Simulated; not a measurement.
# Y2C3, a composed functional: a self-consistent calculation at fixed positions

Program: an electronic-structure code (development build), plane waves with its own PAW datasets. The cell is a crystal's, with a point defect. It was generated, and needn't be a real material.

## Input

Lengths are in Å, energies in eV and positions fractional. Keys for the starting density, mixing and convergence are left out.

```yaml
crystal:
  lattice:
    - [-1.815029, 1.795541, 3.004954]
    - [3.613155, -0.020379, 0.002066]
    - [1.774271, 5.432025, -3.056151]
  atoms:
    - { symbol: "Y", position: [0.000986, 0.995545, 0.999396] }
    - { symbol: "Y", position: [0.505857, 0.00516, 0.502672] }
    - { symbol: C, position: [0.095695, 0.405588, 0.296586] }
    - { symbol: C, position: [0.588278, 0.39582, 0.798148] }
    - { symbol: C, position: [0.414455, 0.612382, 0.196613] }
kpoints:
  mp_grid: { grid: [5, 6, 3], shift: [0.0, 0.0, 0.5] }
magnetization:
  spin_polarized: false
scf:
  occupations: { method: cold, width: 0.0447 }
  lower_state_search: "off"
hamiltonian:
  pseudopotentials: { kind: paw }
  xc: { exchange: r2scan, correlation: pbe }
basis:
  ecutwfc: 500
```

## Result

- Free energy: -8474.6895 eV per cell, -1694.9379 eV per atom (its zero depends on the PAW datasets)
- Energy extrapolated to zero smearing: -8474.6895 eV per cell
- Valence electrons: 34
- k-points at the start of the run: 46
- Spin: not polarised

Electrons near each atom are the smooth valence density's integral over a sphere (radii in Å: Y 1.40, C 1.06). The spheres may overlap, only waves up to 11 Å⁻¹ are summed, and the values aren't ionic charges.

| Atom | Electrons |
|---|---|
| Y 1 | 8.94 |
| Y 2 | 8.85 |
| C 3 | 4.38 |
| C 4 | 3.52 |
| C 5 | 4.35 |

Long-wave Fourier components of the smooth valence density, as its integral over the cell times exp(-iG·r), in electrons:

| h k l | d, Å | Re | Im |
|---|---|---|---|
| 0 0 1 | 6.240 | 1.30 | -2.99 |
| 1 0 0 | 3.495 | -2.57 | -1.10 |
| 1 -1 0 | 3.129 | 0.84 | 2.16 |
| 0 0 2 | 3.120 | 4.82 | 1.13 |
| 0 1 1 | 3.104 | 1.10 | 2.78 |
| 0 1 0 | 3.102 | 4.95 | -1.35 |
| 1 -1 -1 | 3.099 | 5.00 | -1.73 |
| 1 0 1 | 3.081 | 5.15 | -1.93 |
| 1 0 -1 | 3.019 | 12.1 | 2.25 |
| 1 -1 1 | 2.569 | 14.7 | 0.08 |
| 0 1 2 | 2.541 | 14.4 | -0.09 |
| 0 1 -1 | 2.536 | -1.64 | -0.84 |
| 1 -1 -2 | 2.520 | -1.49 | -1.26 |
| 1 0 2 | 2.356 | 0.64 | 2.00 |

This state isn't known to be the ground state.
